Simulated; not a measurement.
# ZnF6Sn, LDA: a self-consistent calculation at fixed positions

Program: an electronic-structure code (development build), plane waves with its own PAW datasets. The cell is a slab in vacuum. It was generated, and needn't be a real material.

## Input

Lengths are in Å, energies in eV and positions fractional. Keys for the starting density, mixing and convergence are left out.

```yaml
crystal:
  lattice:
    - [5.5224, 0.0, 0.0]
    - [2.450988, -4.589156, 0.0]
    - [0.0, 0.0, 13.530123]
  atoms:
    - { symbol: Zn, position: [0.316967, 0.285316, 0.191664] }
    - { symbol: F, position: [0.073681, 0.828716, 0.162725] }
    - { symbol: F, position: [0.210777, 0.152372, 0.043426] }
    - { symbol: F, position: [0.982612, 0.285372, 0.289369] }
    - { symbol: F, position: [0.535927, 0.787919, 0.216324] }
    - { symbol: F, position: [0.726435, 0.789858, 0.028969] }
    - { symbol: F, position: [0.656845, 0.308273, 0.087127] }
    - { symbol: Sn, position: [0.989768, 0.956005, 0.036687] }
kpoints:
  mp_grid: { grid: [4, 4, 1], shift: [0.5, 0.0, 0.0] }
magnetization:
  spin_polarized: false
scf:
  occupations: { method: fermi_dirac }
  lower_state_search: "off"
hamiltonian:
  pseudopotentials: { kind: paw }
  xc: lda
basis:
  ecutwfc: 420
```

## Result

- Free energy: -13881.5765 eV per cell, -1735.1971 eV per atom (its zero depends on the PAW datasets)
- Energy extrapolated to zero smearing: -13881.4776 eV per cell
- Valence electrons: 68
- k-points at the start of the run: 8
- Spin: not polarised

Electrons near each atom are the smooth valence density's integral over a sphere (radii in Å: Zn 1.40, F 0.96, Sn 1.40). The spheres may overlap, only waves up to 11 Å⁻¹ are summed, and the values aren't ionic charges.

| Atom | Electrons |
|---|---|
| Zn 1 | 10.52 |
| F 2 | 6.73 |
| F 3 | 6.67 |
| F 4 | 6.46 |
| F 5 | 6.46 |
| F 6 | 6.59 |
| F 7 | 6.64 |
| Sn 8 | 12.87 |

Long-wave Fourier components of the smooth valence density, as the integral over the cell of the density times exp(-iG·r), in electrons:

| h k l | d, Å | Re | Im |
|---|---|---|---|
| 0 0 1 | 13.530 | 39.9 | -40.3 |
| 0 0 2 | 6.765 | 2.69 | -29.9 |
| 1 0 0 | 4.871 | 9.50 | -3.43 |
| 1 1 0 | 4.589 | -0.86 | -2.01 |
| 0 1 0 | 4.589 | 14.0 | -6.00 |
| 1 0 1 | 4.583 | 0.04 | -1.06 |
| 1 0 -1 | 4.583 | 12.5 | 3.04 |
| 0 0 3 | 4.510 | 2.83 | -7.17 |
| 1 1 1 | 4.346 | 0.90 | 7.92 |
| 1 1 -1 | 4.346 | 6.74 | 1.69 |
| 0 1 1 | 4.346 | 7.37 | -2.03 |
| 0 1 -1 | 4.346 | 20.6 | 4.10 |
| 1 0 2 | 3.953 | 3.91 | 10.5 |
| 1 0 -2 | 3.953 | 11.8 | 7.93 |

This state isn't known to be the ground state.
